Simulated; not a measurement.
# CdSeSc3, r2SCAN: a self-consistent calculation at fixed positions

Program: an electronic-structure code (development build), plane waves with its own PAW datasets. The cell is a known structure type with other elements put in, at an estimated volume. It was generated, and needn't be a real material.

## Input

Lengths are in Å, energies in eV and positions fractional. Keys for the starting density, mixing and convergence are left out.

```yaml
crystal:
  lattice:
    - [4.728722, 0.0, 0.0]
    - [0.0, 4.728722, 0.0]
    - [0.0, 0.0, 4.728722]
  atoms:
    - { symbol: Cd, position: [0.0, 0.0, 0.0] }
    - { symbol: Se, position: [0.5, 0.5, 0.5] }
    - { symbol: Sc, position: [0.5, 0.5, 0.0] }
    - { symbol: Sc, position: [0.0, 0.5, 0.5] }
    - { symbol: Sc, position: [0.5, 0.0, 0.5] }
kpoints:
  mp_grid: { grid: [4, 4, 4], shift: [0.0, 0.0, 0.0] }
magnetization:
  spin_polarized: false
scf:
  occupations: { method: fermi_dirac, width: 0.055 }
  lower_state_search: "off"
hamiltonian:
  pseudopotentials: { kind: paw }
  xc: r2scan
basis:
  ecutwfc: 500
```

## Result

- Free energy: -20170.4017 eV per cell, -4034.0803 eV per atom (its zero depends on the PAW datasets)
- Energy extrapolated to zero smearing: -20170.3952 eV per cell
- Valence electrons: 69
- k-points at the start of the run: 10
- Spin: not polarised

Electrons near each atom are the smooth valence density's integral over a sphere (radii in Å: Cd 1.40, Se 1.40, Sc 1.40). The spheres may overlap, only waves up to 11 Å⁻¹ are summed, and the values aren't ionic charges.

| Atom | Electrons |
|---|---|
| Cd 1 | 18.77 |
| Se 2 | 15.99 |
| Sc 3 | 9.76 |
| Sc 4 | 9.76 |
| Sc 5 | 9.76 |

Long-wave Fourier components of the smooth valence density, as its integral over the cell times exp(-iG·r), in electrons:

| h k l | d, Å | Re | Im |
|---|---|---|---|
| 0 0 1 | 4.729 | -5.08 | 0.00 |
| 0 1 0 | 4.729 | -5.08 | 0.00 |
| 1 0 0 | 4.729 | -5.08 | 0.00 |
| 0 1 1 | 3.344 | 19.3 | 0.00 |
| 0 1 -1 | 3.344 | 19.3 | 0.00 |
| 1 0 1 | 3.344 | 19.3 | 0.00 |
| 1 0 -1 | 3.344 | 19.3 | 0.00 |
| 1 1 0 | 3.344 | 19.3 | 0.00 |
| 1 -1 0 | 3.344 | 19.3 | 0.00 |
| 1 1 1 | 2.730 | 19.6 | 0.00 |
| 1 1 -1 | 2.730 | 19.6 | 0.00 |
| 1 -1 1 | 2.730 | 19.6 | 0.00 |
| 1 -1 -1 | 2.730 | 19.6 | 0.00 |
| 0 0 2 | 2.364 | 35.2 | 0.00 |

This state isn't known to be the ground state.
